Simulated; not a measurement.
# Sn2ZnNa5Ca, r2SCAN: a self-consistent calculation at fixed positions

Program: an electronic-structure code (development build), plane waves with its own PAW datasets. The cell is a crystal's, with a point defect. It was generated, and needn't be a real material.

## Input

Lengths are in Å, energies in eV and positions fractional. Keys for the starting density, mixing and convergence are left out.

```yaml
crystal:
  lattice:
    - [0.001393, 5.569464, -0.005385]
    - [5.119071, -2.78345, -0.001558]
    - [1.336685, 0.009408, -9.387623]
  atoms:
    - { symbol: Sn, position: [0.144986, 0.254125, 0.746116] }
    - { symbol: Sn, position: [0.837057, 0.662391, 0.241921] }
    - { symbol: Zn, position: [0.986334, 0.984838, 0.029449] }
    - { symbol: Na, position: [0.512729, 0.941561, 0.716814] }
    - { symbol: Na, position: [0.589789, 0.099879, 0.243752] }
    - { symbol: Na, position: [0.30854, 0.642748, 0.067352] }
    - { symbol: Ca, position: [0.681057, 0.377678, 0.907256] }
    - { symbol: Na, position: [0.202344, 0.372377, 0.417654] }
    - { symbol: Na, position: [0.863982, 0.679959, 0.590051] }
kpoints:
  mp_grid: { grid: [4, 4, 2], shift: [0.5, 0.5, 0.5] }
magnetization:
  spin_polarized: false
scf:
  occupations: { method: fermi_dirac }
  lower_state_search: "off"
hamiltonian:
  pseudopotentials: { kind: paw }
  xc: r2scan
basis:
  ecutwfc: 500
```

## Result

- Free energy: -24669.2018 eV per cell, -2741.0224 eV per atom (its zero depends on the PAW datasets)
- Energy extrapolated to zero smearing: -24669.1608 eV per cell
- Valence electrons: 95
- k-points at the start of the run: 16
- Spin: not polarised

Electrons near each atom are the smooth valence density's integral over a sphere (radii in Å: Sn 1.40, Zn 1.40, Na 1.40, Ca 1.40). The spheres may overlap, only waves up to 11 Å⁻¹ are summed, and the values aren't ionic charges.

| Atom | Electrons |
|---|---|
| Sn 1 | 12.24 |
| Sn 2 | 12.32 |
| Zn 3 | 11.20 |
| Na 4 | 8.26 |
| Na 5 | 8.28 |
| Na 6 | 8.28 |
| Ca 7 | 8.35 |
| Na 8 | 8.21 |
| Na 9 | 8.22 |

Long-wave Fourier components of the smooth valence density, as its integral over the cell times exp(-iG·r), in electrons:

| h k l | d, Å | Re | Im |
|---|---|---|---|
| 0 0 1 | 9.386 | 11.0 | -0.42 |
| 0 1 0 | 5.068 | -1.46 | -0.28 |
| 1 0 0 | 4.882 | 10.2 | 4.41 |
| 1 -1 0 | 4.881 | 9.90 | -0.85 |
| 0 1 1 | 4.750 | 19.6 | 5.45 |
| 0 0 2 | 4.693 | -12.1 | -8.40 |
| 1 0 1 | 4.461 | 8.28 | 1.20 |
| 1 -1 -1 | 4.453 | 6.47 | -3.59 |
| 1 -1 1 | 4.217 | -6.65 | 1.53 |
| 0 1 -1 | 4.217 | -4.44 | -3.07 |
| 1 0 -1 | 4.212 | -7.80 | 2.69 |
| 0 1 2 | 3.716 | 13.4 | -2.23 |
| 1 0 2 | 3.508 | 12.5 | -11.0 |
| 1 -1 -2 | 3.501 | 10.3 | 1.85 |

This state isn't known to be the ground state.
